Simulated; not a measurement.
# Pb2Sb6, a composed functional: a self-consistent calculation at fixed positions

Program: an electronic-structure code (development build), plane waves with its own PAW datasets. The cell is a known structure type with other elements put in, at an estimated volume. It was generated, and needn't be a real material.

## Input

Lengths are in Å, energies in eV and positions fractional. Keys for the starting density, mixing and convergence are left out.

```yaml
crystal:
  lattice:
    - [5.805589, 0.0, 0.0]
    - [0.0, 5.805589, 0.0]
    - [0.0, 0.0, 5.805589]
  atoms:
    - { symbol: Pb, position: [0.0, 0.0, 0.0] }
    - { symbol: Pb, position: [0.5, 0.5, 0.5] }
    - { symbol: Sb, position: [0.25, 0.0, 0.5] }
    - { symbol: Sb, position: [0.5, 0.75, 0.0] }
    - { symbol: Sb, position: [0.75, 0.0, 0.5] }
    - { symbol: Sb, position: [0.5, 0.25, 0.0] }
    - { symbol: Sb, position: [0.0, 0.5, 0.75] }
    - { symbol: Sb, position: [0.0, 0.5, 0.25] }
kpoints:
  mp_grid: { grid: [3, 3, 3], shift: [0.0, 0.0, 0.0] }
magnetization:
  spin_polarized: false
scf:
  occupations: { method: fermi_dirac }
  lower_state_search: "off"
hamiltonian:
  pseudopotentials: { kind: paw }
  xc: { exchange: r2scan, correlation: pbe }
basis:
  ecutwfc: 500
```

## Result

- Free energy: -62825.9662 eV per cell, -7853.2458 eV per atom (its zero depends on the PAW datasets)
- Energy extrapolated to zero smearing: -62825.8865 eV per cell
- Valence electrons: 118
- k-points at the start of the run: 4
- Spin: not polarised

Electrons near each atom are the smooth valence density's integral over a sphere (radii in Å: Pb 1.40, Sb 1.40). The spheres may overlap, only waves up to 11 Å⁻¹ are summed, and the values aren't ionic charges.

| Atom | Electrons |
|---|---|
| Pb 1 | 12.05 |
| Pb 2 | 12.05 |
| Sb 3 | 13.08 |
| Sb 4 | 13.08 |
| Sb 5 | 13.08 |
| Sb 6 | 13.08 |
| Sb 7 | 13.08 |
| Sb 8 | 13.08 |

Long-wave Fourier components of the smooth valence density, as its integral over the cell times exp(-iG·r), in electrons:

| h k l | d, Å | Re | Im |
|---|---|---|---|
| 0 1 1 | 4.105 | -2.56 | 0.00 |
| 0 1 -1 | 4.105 | -2.56 | 0.00 |
| 1 0 1 | 4.105 | -2.56 | 0.00 |
| 1 0 -1 | 4.105 | -2.56 | 0.00 |
| 1 1 0 | 4.105 | -2.56 | 0.00 |
| 1 -1 0 | 4.105 | -2.56 | 0.00 |
| 0 0 2 | 2.903 | 31.6 | 0.00 |
| 0 2 0 | 2.903 | 31.6 | 0.00 |
| 2 0 0 | 2.903 | 31.6 | 0.00 |
| 0 1 2 | 2.596 | 31.0 | 0.00 |
| 0 1 -2 | 2.596 | 31.0 | 0.00 |
| 0 2 1 | 2.596 | -31.0 | 0.00 |
| 0 2 -1 | 2.596 | -31.0 | 0.00 |
| 1 0 2 | 2.596 | -31.0 | 0.00 |

This state isn't known to be the ground state.
